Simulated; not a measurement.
# Sn2Nb2Rh2Ge, PBE: a self-consistent calculation at fixed positions

Program: an electronic-structure code (development build), plane waves with its own PAW datasets. The cell is a crystal's, with a point defect. It was generated, and needn't be a real material.

## Input

Lengths are in Å, energies in eV and positions fractional. Keys for the starting density, mixing and convergence are left out.

```yaml
crystal:
  lattice:
    - [-3.178877, 0.001101, 3.180386]
    - [3.184776, -0.004225, 3.186285]
    - [-0.005326, 6.375491, -0.003125]
  atoms:
    - { symbol: Sn, position: [0.999594, 0.496644, 0.250153] }
    - { symbol: Sn, position: [0.497823, 0.001337, 0.757715] }
    - { symbol: Nb, position: [0.000776, 0.996845, 0.993317] }
    - { symbol: Nb, position: [0.496902, 0.509025, 0.494128] }
    - { symbol: Rh, position: [0.996775, 0.012467, 0.497689] }
    - { symbol: Rh, position: [0.49803, 0.508588, 0.003334] }
    - { symbol: Ge, position: [0.447189, 0.042132, 0.294151] }
kpoints:
  mp_grid: { grid: [4, 4, 3], shift: [0.0, 0.0, 0.5] }
magnetization:
  spin_polarized: false
scf:
  occupations: { method: fermi_dirac }
  lower_state_search: "off"
hamiltonian:
  pseudopotentials: { kind: paw }
  xc: pbe
basis:
  ecutwfc: 420
```

## Result

- Free energy: -38252.4454 eV per cell, -5464.6351 eV per atom (its zero depends on the PAW datasets)
- Energy extrapolated to zero smearing: -38252.2973 eV per cell
- Valence electrons: 102
- k-points at the start of the run: 26
- Spin: not polarised

Electrons near each atom are the smooth valence density's integral over a sphere (radii in Å: Sn 1.40, Nb 1.40, Rh 1.40, Ge 1.40). The spheres may overlap, only waves up to 11 Å⁻¹ are summed, and the values aren't ionic charges.

| Atom | Electrons |
|---|---|
| Sn 1 | 12.66 |
| Sn 2 | 12.62 |
| Nb 3 | 11.31 |
| Nb 4 | 11.47 |
| Rh 5 | 16.34 |
| Rh 6 | 16.22 |
| Ge 7 | 13.30 |

Long-wave Fourier components of the smooth valence density, as its integral over the cell times exp(-iG·r), in electrons:

| h k l | d, Å | Re | Im |
|---|---|---|---|
| 0 0 1 | 6.375 | -2.91 | -12.6 |
| 0 1 0 | 4.505 | 11.1 | -2.97 |
| 1 0 0 | 4.497 | -11.0 | -4.04 |
| 0 1 -1 | 3.682 | -7.88 | -7.69 |
| 0 1 1 | 3.676 | -13.5 | 11.9 |
| 1 0 1 | 3.675 | -9.27 | -7.83 |
| 1 0 -1 | 3.674 | -2.84 | 9.15 |
| 0 0 2 | 3.188 | 11.3 | 7.21 |
| 1 1 0 | 3.183 | 9.73 | -2.22 |
| 1 -1 0 | 3.182 | 11.4 | -3.47 |
| 1 1 -1 | 2.849 | 2.96 | -7.94 |
| 1 -1 1 | 2.849 | -2.95 | 7.51 |
| 1 1 1 | 2.847 | 1.41 | 9.21 |
| 1 -1 -1 | 2.845 | 6.49 | -6.56 |

This state isn't known to be the ground state.
